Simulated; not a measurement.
# RuCl2, PBE: a self-consistent calculation at fixed positions

Program: an electronic-structure code (development build), plane waves with its own PAW datasets. The cell is a known structure type with other elements put in, then strained and with its atoms displaced. It was generated, and needn't be a real material.

## Input

Lengths are in Å, energies in eV and positions fractional. Keys for the starting density, mixing and convergence are left out.

```yaml
crystal:
  lattice:
    - [3.707726, 0.023032, -0.125681]
    - [-1.833917, 3.103265, 0.009763]
    - [-2.053587, 0.926106, 5.748039]
  atoms:
    - { symbol: Ru, position: [0.000203, 0.999349, 0.004353] }
    - { symbol: Cl, position: [0.260131, 0.72881, 0.766619] }
    - { symbol: Cl, position: [0.749623, 0.258926, 0.240359] }
kpoints:
  mp_grid: { grid: [6, 6, 3], shift: [0.0, 0.0, 0.5] }
magnetization:
  spin_polarized: false
scf:
  occupations: { method: fermi_dirac }
  lower_state_search: "off"
hamiltonian:
  pseudopotentials: { kind: paw }
  xc: pbe
basis:
  ecutwfc: 420
```

## Result

- Free energy: -8038.2294 eV per cell, -2679.4098 eV per atom (its zero depends on the PAW datasets)
- Energy extrapolated to zero smearing: -8038.2222 eV per cell
- Valence electrons: 30
- k-points at the start of the run: 56
- Spin: not polarised

Electrons near each atom are the smooth valence density's integral over a sphere (radii in Å: Ru 1.40, Cl 1.28). The spheres may overlap, only waves up to 11 Å⁻¹ are summed, and the values aren't ionic charges.

| Atom | Electrons |
|---|---|
| Ru 1 | 14.93 |
| Cl 2 | 6.22 |
| Cl 3 | 6.22 |

Long-wave Fourier components of the smooth valence density, as its integral over the cell times exp(-iG·r), in electrons:

| h k l | d, Å | Re | Im |
|---|---|---|---|
| 0 0 1 | 5.690 | 14.6 | -0.39 |
| 1 -1 -1 | 3.137 | 10.4 | 0.21 |
| 1 0 0 | 3.099 | 9.68 | -0.01 |
| 0 1 0 | 3.081 | 9.20 | 0.01 |
| 1 0 -1 | 3.073 | 2.71 | 0.33 |
| 1 -1 0 | 2.928 | 2.83 | 0.42 |
| 0 1 1 | 2.893 | 2.77 | -0.33 |
| 0 0 2 | 2.845 | 2.94 | -0.23 |
| 1 -1 -2 | 2.596 | 13.7 | 0.28 |
| 0 1 -1 | 2.557 | 13.3 | 0.57 |
| 1 0 1 | 2.468 | 12.6 | -0.48 |
| 1 0 -2 | 2.429 | 7.09 | 0.41 |
| 1 -1 1 | 2.274 | 6.19 | -0.15 |
| 0 1 2 | 2.262 | 6.72 | -0.36 |

This state isn't known to be the ground state.
